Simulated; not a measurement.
# N8Be4Si4, a composed functional: a self-consistent calculation at fixed positions

Program: an electronic-structure code (development build), plane waves with its own PAW datasets. The cell is strained, with displaced atoms. It was generated, and needn't be a real material.

## Input

Lengths are in Å, energies in eV and positions fractional. Keys for the starting density, mixing and convergence are left out.

```yaml
crystal:
  lattice:
    - [4.903211, -0.001012, 0.001758]
    - [-0.001169, 5.661627, -0.001756]
    - [0.001651, -0.001428, 4.603503]
  atoms:
    - { symbol: "N", position: [0.126241, 0.112313, 0.375695] }
    - { symbol: "N", position: [0.922394, 0.861863, 0.894248] }
    - { symbol: "N", position: [0.455709, 0.644653, 0.919615] }
    - { symbol: "N", position: [0.539934, 0.370136, 0.382636] }
    - { symbol: Be, position: [0.089145, 0.619238, 0.02728] }
    - { symbol: Be, position: [0.947337, 0.364226, 0.492978] }
    - { symbol: Be, position: [0.404975, 0.096823, 0.476208] }
    - { symbol: Be, position: [0.591399, 0.891632, 0.996514] }
    - { symbol: "N", position: [0.08532, 0.61689, 0.36781] }
    - { symbol: "N", position: [0.899554, 0.351267, 0.868753] }
    - { symbol: "N", position: [0.42472, 0.140698, 0.846364] }
    - { symbol: "N", position: [0.584024, 0.842682, 0.331242] }
    - { symbol: Si, position: [0.101003, 0.131304, 0.047339] }
    - { symbol: Si, position: [0.909943, 0.870078, 0.494167] }
    - { symbol: Si, position: [0.43766, 0.653427, 0.491356] }
    - { symbol: Si, position: [0.607024, 0.350403, 0.995283] }
kpoints:
  mp_grid: { grid: [4, 3, 4], shift: [0.0, 0.0, 0.5] }
magnetization:
  spin_polarized: false
scf:
  occupations: { method: cold, width: 0.0135 }
  lower_state_search: "off"
hamiltonian:
  pseudopotentials: { kind: paw }
  xc: { exchange: { b88: 0.64, slater: 0.36 }, correlation: lda }
basis:
  ecutwfc: 420
```

## Result

- Free energy: -6014.2254 eV per cell, -375.8891 eV per atom (its zero depends on the PAW datasets)
- Energy extrapolated to zero smearing: -6014.2254 eV per cell
- Valence electrons: 64
- k-points at the start of the run: 24
- Spin: not polarised

Electrons near each atom are the smooth valence density's integral over a sphere (radii in Å: N 1.02, Be 1.31, Si 1.40). The spheres may overlap, only waves up to 11 Å⁻¹ are summed, and the values aren't ionic charges.

| Atom | Electrons |
|---|---|
| N 1 | 5.61 |
| N 2 | 5.21 |
| N 3 | 5.17 |
| N 4 | 5.23 |
| Be 5 | 3.58 |
| Be 6 | 3.19 |
| Be 7 | 4.41 |
| Be 8 | 4.52 |
| N 9 | 5.37 |
| N 10 | 5.42 |
| N 11 | 5.36 |
| N 12 | 5.59 |
| Si 13 | 5.89 |
| Si 14 | 5.16 |
| Si 15 | 6.00 |
| Si 16 | 6.33 |

Long-wave Fourier components of the smooth valence density, as the integral over the cell of the density times exp(-iG·r), in electrons:

| h k l | d, Å | Re | Im |
|---|---|---|---|
| 0 1 0 | 5.662 | 0.51 | 0.51 |
| 1 0 0 | 4.903 | -2.06 | -0.50 |
| 0 0 1 | 4.604 | 1.37 | -2.49 |
| 1 -1 0 | 3.707 | 3.55 | -1.08 |
| 1 1 0 | 3.706 | 0.36 | -1.17 |
| 0 1 -1 | 3.573 | -2.05 | -1.07 |
| 0 1 1 | 3.571 | 2.82 | -0.11 |
| 1 0 1 | 3.357 | -2.41 | 3.26 |
| 1 0 -1 | 3.355 | 2.11 | 2.33 |
| 1 -1 1 | 2.889 | 0.87 | -0.47 |
| 1 1 1 | 2.887 | 1.21 | -0.59 |
| 1 1 -1 | 2.886 | 1.25 | -1.79 |
| 1 -1 -1 | 2.886 | -2.12 | 2.59 |
| 0 2 0 | 2.831 | -4.25 | -0.28 |

This state isn't known to be the ground state.
